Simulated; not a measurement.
# N2F6H6Ga2, PBE: a self-consistent calculation at fixed positions

Program: an electronic-structure code (development build), plane waves with its own PAW datasets. The cell is strained, with displaced atoms. It was generated, and needn't be a real material.

## Input

Lengths are in Å, energies in eV and positions fractional. Keys for the starting density, mixing and convergence are left out.

```yaml
crystal:
  lattice:
    - [-5.546829, 0.023586, 0.003231]
    - [0.023586, -5.586286, 0.045517]
    - [-0.014719, 2.751913, 4.933112]
  atoms:
    - { symbol: "N", position: [0.769332, 0.341482, 0.177878] }
    - { symbol: "N", position: [0.231456, 0.841427, 0.179065] }
    - { symbol: F, position: [0.721394, 0.960137, 0.416852] }
    - { symbol: F, position: [0.276458, 0.457812, 0.412976] }
    - { symbol: F, position: [0.496887, 0.409589, 0.816121] }
    - { symbol: F, position: [0.501967, 0.909526, 0.816031] }
    - { symbol: H, position: [0.716788, 0.544432, 0.268109] }
    - { symbol: H, position: [0.280585, 0.725225, 0.269506] }
    - { symbol: H, position: [0.285083, 0.044537, 0.271552] }
    - { symbol: H, position: [0.718567, 0.225645, 0.273886] }
    - { symbol: Ga, position: [0.7489, 0.156896, 0.805976] }
    - { symbol: Ga, position: [0.251035, 0.655426, 0.806948] }
    - { symbol: H, position: [0.931588, 0.366273, 0.231766] }
    - { symbol: H, position: [0.061929, 0.867384, 0.23509] }
    - { symbol: F, position: [0.998937, 0.383461, 0.773257] }
    - { symbol: F, position: [0.003328, 0.889784, 0.775532] }
kpoints:
  mp_grid: { grid: [3, 4, 4], shift: [0.0, 0.5, 0.5] }
magnetization:
  spin_polarized: false
scf:
  occupations: { method: fermi_dirac, width: 0.0236 }
  lower_state_search: "off"
hamiltonian:
  pseudopotentials: { kind: paw }
  xc: pbe
basis:
  ecutwfc: 420
```

## Result

- Free energy: -13286.6389 eV per cell, -830.4149 eV per atom (its zero depends on the PAW datasets)
- Energy extrapolated to zero smearing: -13286.6389 eV per cell
- Valence electrons: 84
- k-points at the start of the run: 24
- Spin: not polarised

Electrons near each atom are the smooth valence density's integral over a sphere (radii in Å: N 1.02, F 0.96, H 0.66, Ga 1.40). The spheres may overlap, only waves up to 11 Å⁻¹ are summed, and the values aren't ionic charges.

| Atom | Electrons |
|---|---|
| N 1 | 5.63 |
| N 2 | 5.60 |
| F 3 | 6.69 |
| F 4 | 6.68 |
| F 5 | 6.75 |
| F 6 | 6.75 |
| H 7 | 0.90 |
| H 8 | 0.90 |
| H 9 | 0.90 |
| H 10 | 0.86 |
| Ga 11 | 12.91 |
| Ga 12 | 12.85 |
| H 13 | 1.13 |
| H 14 | 1.04 |
| F 15 | 6.75 |
| F 16 | 6.74 |

Long-wave Fourier components of the smooth valence density, as its integral over the cell times exp(-iG·r), in electrons:

| h k l | d, Å | Re | Im |
|---|---|---|---|
| 1 0 0 | 5.547 | -0.59 | -0.14 |
| 0 0 1 | 4.955 | 7.19 | 26.0 |
| 0 1 0 | 4.901 | 0.11 | -0.34 |
| 0 1 -1 | 4.832 | -0.30 | -0.11 |
| 1 0 1 | 3.698 | -0.70 | 0.21 |
| 1 0 -1 | 3.693 | -0.65 | -0.44 |
| 1 -1 0 | 3.685 | -21.0 | 16.9 |
| 1 1 0 | 3.660 | 21.1 | 16.5 |
| 1 -1 1 | 3.658 | -20.5 | -17.2 |
| 1 1 -1 | 3.629 | 20.4 | -17.4 |
| 0 1 1 | 2.864 | 0.07 | 0.26 |
| 0 1 -2 | 2.823 | 0.13 | 0.24 |
| 0 2 -1 | 2.793 | -13.7 | 0.91 |
| 2 0 0 | 2.773 | -13.6 | -0.15 |

This state isn't known to be the ground state.
